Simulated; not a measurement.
# O6Zr2Ca2, r2SCAN: a self-consistent calculation at fixed positions

Program: an electronic-structure code (development build), plane waves with its own PAW datasets. The cell is disordered. It was generated, and needn't be a real material.

## Input

Lengths are in Å, energies in eV and positions fractional. Keys for the starting density, mixing and convergence are left out.

```yaml
crystal:
  lattice:
    - [4.864955, -1.074092, -0.118945]
    - [-0.470874, 6.726308, 0.646188]
    - [-0.224743, 0.385591, 4.397525]
  atoms:
    - { symbol: O, position: [0.132118, 0.278994, 0.868124] }
    - { symbol: O, position: [0.983792, 0.410729, 0.25137] }
    - { symbol: O, position: [0.488783, 0.238365, 0.370753] }
    - { symbol: O, position: [0.256933, 0.001601, 0.48479] }
    - { symbol: O, position: [0.261908, 0.361657, 0.470337] }
    - { symbol: O, position: [0.33881, 0.009097, 0.868904] }
    - { symbol: Zr, position: [0.629994, 0.358875, 0.851642] }
    - { symbol: Zr, position: [0.811103, 0.038991, 0.581863] }
    - { symbol: Ca, position: [0.863933, 0.734808, 0.179329] }
    - { symbol: Ca, position: [0.256467, 0.657663, 0.742804] }
kpoints:
  mp_grid: { grid: [4, 3, 4], shift: [0.0, 0.0, 0.0] }
magnetization:
  spin_polarized: false
scf:
  occupations: { method: fermi_dirac }
  lower_state_search: "off"
hamiltonian:
  pseudopotentials: { kind: paw }
  xc: r2scan
basis:
  ecutwfc: 500
```

## Result

- Free energy: -15433.4401 eV per cell, -1543.3440 eV per atom (its zero depends on the PAW datasets)
- Energy extrapolated to zero smearing: -15433.3403 eV per cell
- Valence electrons: 80
- k-points at the start of the run: 26
- Spin: not polarised

Electrons near each atom are the smooth valence density's integral over a sphere (radii in Å: O 0.95, Zr 1.40, Ca 1.40). The spheres may overlap, only waves up to 11 Å⁻¹ are summed, and the values aren't ionic charges.

| Atom | Electrons |
|---|---|
| O 1 | 5.54 |
| O 2 | 5.58 |
| O 3 | 5.59 |
| O 4 | 5.55 |
| O 5 | 5.50 |
| O 6 | 5.51 |
| Zr 7 | 9.90 |
| Zr 8 | 9.83 |
| Ca 9 | 8.60 |
| Ca 10 | 8.62 |

Long-wave Fourier components of the smooth valence density, as the integral over the cell of the density times exp(-iG·r), in electrons:

| h k l | d, Å | Re | Im |
|---|---|---|---|
| 0 1 0 | 6.404 | 0.15 | -13.4 |
| 1 0 0 | 4.774 | 2.20 | -6.28 |
| 1 -1 0 | 4.454 | -0.80 | -6.55 |
| 0 0 1 | 4.340 | -6.06 | 8.62 |
| 0 1 1 | 3.907 | -5.81 | 7.94 |
| 1 1 0 | 3.408 | -3.97 | 6.47 |
| 1 -1 -1 | 3.381 | 4.28 | -1.74 |
| 0 1 -1 | 3.344 | -9.48 | 0.38 |
| 1 0 -1 | 3.281 | -6.69 | 10.9 |
| 0 2 0 | 3.202 | -2.40 | 5.59 |
| 1 0 1 | 3.146 | 8.61 | -2.84 |
| 1 -2 0 | 3.076 | 1.62 | -2.11 |
| 1 -1 1 | 2.892 | -8.25 | -9.67 |
| 0 2 1 | 2.810 | -2.77 | 7.06 |

This state isn't known to be the ground state.
